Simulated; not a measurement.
# Si2Pt2La, PBE: a self-consistent calculation at fixed positions

Program: an electronic-structure code (development build), plane waves with its own PAW datasets. The cell is disordered. It was generated, and needn't be a real material.

## Input

Lengths are in Å, energies in eV and positions fractional. Keys for the starting density, mixing and convergence are left out.

```yaml
crystal:
  lattice:
    - [4.268209, 0.9953, 0.116486]
    - [-0.38489, 4.491679, 0.999616]
    - [-0.055274, -0.2466, 4.596686]
  atoms:
    - { symbol: Si, position: [0.995398, 0.448798, 0.967712] }
    - { symbol: Si, position: [0.401165, 0.404665, 0.277229] }
    - { symbol: Pt, position: [0.520154, 0.613826, 0.695294] }
    - { symbol: Pt, position: [0.447067, 0.085982, 0.915668] }
    - { symbol: La, position: [0.955761, 0.038049, 0.489256] }
kpoints:
  mp_grid: { grid: [4, 4, 4], shift: [0.0, 0.5, 0.5] }
magnetization:
  spin_polarized: false
scf:
  occupations: { method: fermi_dirac }
  lower_state_search: "off"
hamiltonian:
  pseudopotentials: { kind: paw }
  xc: pbe
basis:
  ecutwfc: 420
```

## Result

- Free energy: -32569.1909 eV per cell, -6513.8382 eV per atom (its zero depends on the PAW datasets)
- Energy extrapolated to zero smearing: -32569.1415 eV per cell
- Valence electrons: 55
- k-points at the start of the run: 32
- Spin: not polarised

Electrons near each atom are the smooth valence density's integral over a sphere (radii in Å: Si 1.40, Pt 1.40, La 1.40). The spheres may overlap, only waves up to 11 Å⁻¹ are summed, and the values aren't ionic charges.

| Atom | Electrons |
|---|---|
| Si 1 | 3.72 |
| Si 2 | 3.78 |
| Pt 3 | 17.37 |
| Pt 4 | 17.30 |
| La 5 | 8.45 |

Long-wave Fourier components of the smooth valence density, as its integral over the cell times exp(-iG·r), in electrons:

| h k l | d, Å | Re | Im |
|---|---|---|---|
| 0 0 1 | 4.539 | 2.53 | 18.4 |
| 0 1 0 | 4.505 | 4.02 | -1.61 |
| 1 0 0 | 4.337 | -20.4 | -2.21 |
| 0 1 1 | 3.502 | 0.81 | -10.1 |
| 1 1 0 | 3.382 | 0.15 | -5.51 |
| 1 0 -1 | 3.171 | -8.14 | 10.3 |
| 1 0 1 | 3.102 | -8.20 | -19.6 |
| 0 1 -1 | 2.961 | 10.5 | -3.96 |
| 1 -1 0 | 2.917 | 5.28 | -0.07 |
| 1 1 1 | 2.865 | -8.60 | 4.57 |
| 1 -1 -1 | 2.603 | -10.0 | -12.7 |
| 1 1 -1 | 2.582 | -19.5 | 2.79 |
| 1 -1 1 | 2.328 | -10.0 | -4.64 |
| 0 0 2 | 2.270 | -0.12 | 2.32 |

This state isn't known to be the ground state.
